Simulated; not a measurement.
# SrO, PBE: a self-consistent calculation at fixed positions

Program: an electronic-structure code (development build), plane waves with its own PAW datasets. The cell matches entry 1011328 of the Crystallography Open Database, at 1.066 times its volume per atom.

## Input

Lengths are in Å, energies in eV and positions fractional. Keys for the starting density, mixing and convergence are left out.

```yaml
crystal:
  lattice:
    - [0.0, 2.606754, 2.606754]
    - [2.606754, 0.0, 2.606754]
    - [2.606754, 2.606754, 0.0]
  atoms:
    - { symbol: Sr, position: [0.0, 0.0, 0.0] }
    - { symbol: O, position: [0.5, 0.5, 0.5] }
kpoints:
  mp_grid: { grid: [6, 6, 6], shift: [0.0, 0.0, 0.0] }
magnetization:
  spin_polarized: false
scf:
  occupations: { method: fermi_dirac }
  lower_state_search: "off"
hamiltonian:
  pseudopotentials: { kind: paw }
  xc: pbe
basis:
  ecutwfc: 420
```

## Result

- Free energy: -4114.6276 eV per cell, -2057.3138 eV per atom (its zero depends on the PAW datasets)
- Energy extrapolated to zero smearing: -4114.6276 eV per cell
- Valence electrons: 16
- k-points at the start of the run: 16
- Spin: not polarised

Electrons near each atom are the smooth valence density's integral over a sphere (radii in Å: Sr 1.40, O 0.95). The spheres may overlap, only waves up to 11 Å⁻¹ are summed, and the values aren't ionic charges.

| Atom | Electrons |
|---|---|
| Sr 1 | 8.12 |
| O 2 | 5.61 |

Long-wave Fourier components of the smooth valence density, as its integral over the cell times exp(-iG·r), in electrons:

| h k l | d, Å | Re | Im |
|---|---|---|---|
| 0 0 1 | 3.010 | 0.08 | 0.00 |
| 0 1 0 | 3.010 | 0.08 | 0.00 |
| 1 0 0 | 3.010 | 0.08 | 0.00 |
| 1 1 1 | 3.010 | 0.08 | 0.00 |
| 0 1 1 | 2.607 | 8.04 | 0.00 |
| 1 0 1 | 2.607 | 8.04 | 0.00 |
| 1 1 0 | 2.607 | 8.04 | 0.00 |
| 0 1 -1 | 1.843 | 4.43 | 0.00 |
| 1 0 -1 | 1.843 | 4.43 | 0.00 |
| 1 1 2 | 1.843 | 4.43 | 0.00 |
| 1 2 1 | 1.843 | 4.43 | 0.00 |
| 1 -1 0 | 1.843 | 4.43 | 0.00 |
| 2 1 1 | 1.843 | 4.43 | 0.00 |
| 0 1 2 | 1.572 | -0.91 | 0.00 |

This state isn't known to be the ground state.
